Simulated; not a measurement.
# Ce2Cs2Se6Zn2, PBE: a self-consistent calculation at fixed positions

Program: an electronic-structure code (development build), plane waves with its own PAW datasets. The cell is a known structure type with other elements put in, then strained and with its atoms displaced. It was generated, and needn't be a real material.

## Input

Lengths are in Å, energies in eV and positions fractional. Keys for the starting density, mixing and convergence are left out.

```yaml
crystal:
  lattice:
    - [4.159876, 0.041, -0.101853]
    - [2.001395, -7.942395, -0.004299]
    - [0.268913, 0.064262, -11.348828]
  atoms:
    - { symbol: Ce, position: [0.01381, 0.99791, 0.983855] }
    - { symbol: Ce, position: [0.022796, 0.008423, 0.498448] }
    - { symbol: Cs, position: [0.761501, 0.492851, 0.751589] }
    - { symbol: Cs, position: [0.264903, 0.489131, 0.232781] }
    - { symbol: Se, position: [0.375094, 0.226355, 0.946597] }
    - { symbol: Se, position: [0.626543, 0.775718, 0.425796] }
    - { symbol: Se, position: [0.614655, 0.766141, 0.051012] }
    - { symbol: Se, position: [0.37965, 0.238647, 0.555186] }
    - { symbol: Se, position: [0.978602, 0.91202, 0.752514] }
    - { symbol: Se, position: [0.932234, 0.100552, 0.242904] }
    - { symbol: Zn, position: [0.432089, 0.060721, 0.743954] }
    - { symbol: Zn, position: [0.572731, 0.920826, 0.26993] }
kpoints:
  mp_grid: { grid: [5, 3, 2], shift: [0.5, 0.0, 0.0] }
magnetization:
  spin_polarized: false
scf:
  occupations: { method: fermi_dirac }
  lower_state_search: "off"
hamiltonian:
  pseudopotentials: { kind: paw }
  xc: pbe
basis:
  ecutwfc: 420
```

## Result

- Free energy: -63960.0526 eV per cell, -5330.0044 eV per atom (its zero depends on the PAW datasets)
- Energy extrapolated to zero smearing: -63959.7531 eV per cell
- Valence electrons: 162
- k-points at the start of the run: 16
- Spin: not polarised

Electrons near each atom are the smooth valence density's integral over a sphere (radii in Å: Ce 1.40, Cs 1.40, Se 1.40, Zn 1.40). The spheres may overlap, only waves up to 11 Å⁻¹ are summed, and the values aren't ionic charges.

| Atom | Electrons |
|---|---|
| Ce 1 | 9.42 |
| Ce 2 | 9.37 |
| Cs 3 | 6.68 |
| Cs 4 | 6.69 |
| Se 5 | 15.13 |
| Se 6 | 15.31 |
| Se 7 | 15.05 |
| Se 8 | 15.12 |
| Se 9 | 15.24 |
| Se 10 | 15.12 |
| Zn 11 | 11.39 |
| Zn 12 | 11.57 |

Long-wave Fourier components of the smooth valence density, as its integral over the cell times exp(-iG·r), in electrons:

| h k l | d, Å | Re | Im |
|---|---|---|---|
| 0 0 1 | 11.338 | 0.93 | -0.38 |
| 0 1 0 | 7.961 | 58.1 | -1.14 |
| 0 1 -1 | 6.549 | -15.0 | -0.78 |
| 0 1 1 | 6.483 | 12.3 | 2.45 |
| 0 0 2 | 5.669 | -2.05 | 4.41 |
| 0 1 -2 | 4.642 | -4.09 | -7.03 |
| 0 1 2 | 4.595 | -15.1 | 3.36 |
| 1 0 0 | 4.040 | -16.7 | 5.48 |
| 1 1 0 | 4.002 | -23.0 | 3.00 |
| 0 2 0 | 3.981 | -5.21 | 2.22 |
| 1 0 1 | 3.867 | 16.4 | 2.46 |
| 1 1 1 | 3.827 | -10.9 | -2.58 |
| 0 0 3 | 3.779 | 5.86 | -0.34 |
| 0 2 -1 | 3.769 | 3.35 | -8.36 |

This state isn't known to be the ground state.
